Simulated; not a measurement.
# SLu, a composed functional: a self-consistent calculation at fixed positions

Program: an electronic-structure code (development build), plane waves with its own PAW datasets. The cell is a known structure type with other elements put in, at an estimated volume. It was generated, and needn't be a real material.

## Input

Lengths are in Å, energies in eV and positions fractional. Keys for the starting density, mixing and convergence are left out.

```yaml
crystal:
  lattice:
    - [0.0, 2.682047, 2.682047]
    - [2.682047, 0.0, 2.682047]
    - [2.682047, 2.682047, 0.0]
  atoms:
    - { symbol: S, position: [0.5, 0.5, 0.5] }
    - { symbol: Lu, position: [0.0, 0.0, 0.0] }
kpoints:
  mp_grid: { grid: [6, 6, 6], shift: [0.0, 0.0, 0.0] }
magnetization:
  spin_polarized: false
scf:
  occupations: { method: methfessel_paxton, width: 0.0988 }
  lower_state_search: "off"
hamiltonian:
  pseudopotentials: { kind: paw }
  xc:
    exchange: { pbe: { weight: 1.0, kappa: 1.135, mu: 0.1354 } }
    correlation: pbe
basis:
  ecutwfc: 420
```

## Result

- Free energy: -15507.1827 eV per cell, -7753.5913 eV per atom (its zero depends on the PAW datasets)
- Energy extrapolated to zero smearing: -15507.1825 eV per cell
- Valence electrons: 31
- k-points at the start of the run: 16
- Spin: not polarised

Electrons near each atom are the smooth valence density's integral over a sphere (radii in Å: S 1.32, Lu 1.40). The spheres may overlap, only waves up to 11 Å⁻¹ are summed, and the values aren't ionic charges.

| Atom | Electrons |
|---|---|
| S 1 | 5.56 |
| Lu 2 | 23.03 |

Long-wave Fourier components of the smooth valence density, as its integral over the cell times exp(-iG·r), in electrons:

| h k l | d, Å | Re | Im |
|---|---|---|---|
| 0 0 1 | 3.097 | 14.7 | 0.00 |
| 0 1 0 | 3.097 | 14.7 | 0.00 |
| 1 0 0 | 3.097 | 14.7 | 0.00 |
| 1 1 1 | 3.097 | 14.7 | 0.00 |
| 0 1 1 | 2.682 | 18.1 | 0.00 |
| 1 0 1 | 2.682 | 18.1 | 0.00 |
| 1 1 0 | 2.682 | 18.1 | 0.00 |
| 0 1 -1 | 1.897 | 12.4 | 0.00 |
| 1 0 -1 | 1.897 | 12.4 | 0.00 |
| 1 1 2 | 1.897 | 12.4 | 0.00 |
| 1 2 1 | 1.897 | 12.4 | 0.00 |
| 1 -1 0 | 1.897 | 12.4 | 0.00 |
| 2 1 1 | 1.897 | 12.4 | 0.00 |
| 0 1 2 | 1.617 | 9.56 | 0.00 |

This state isn't known to be the ground state.
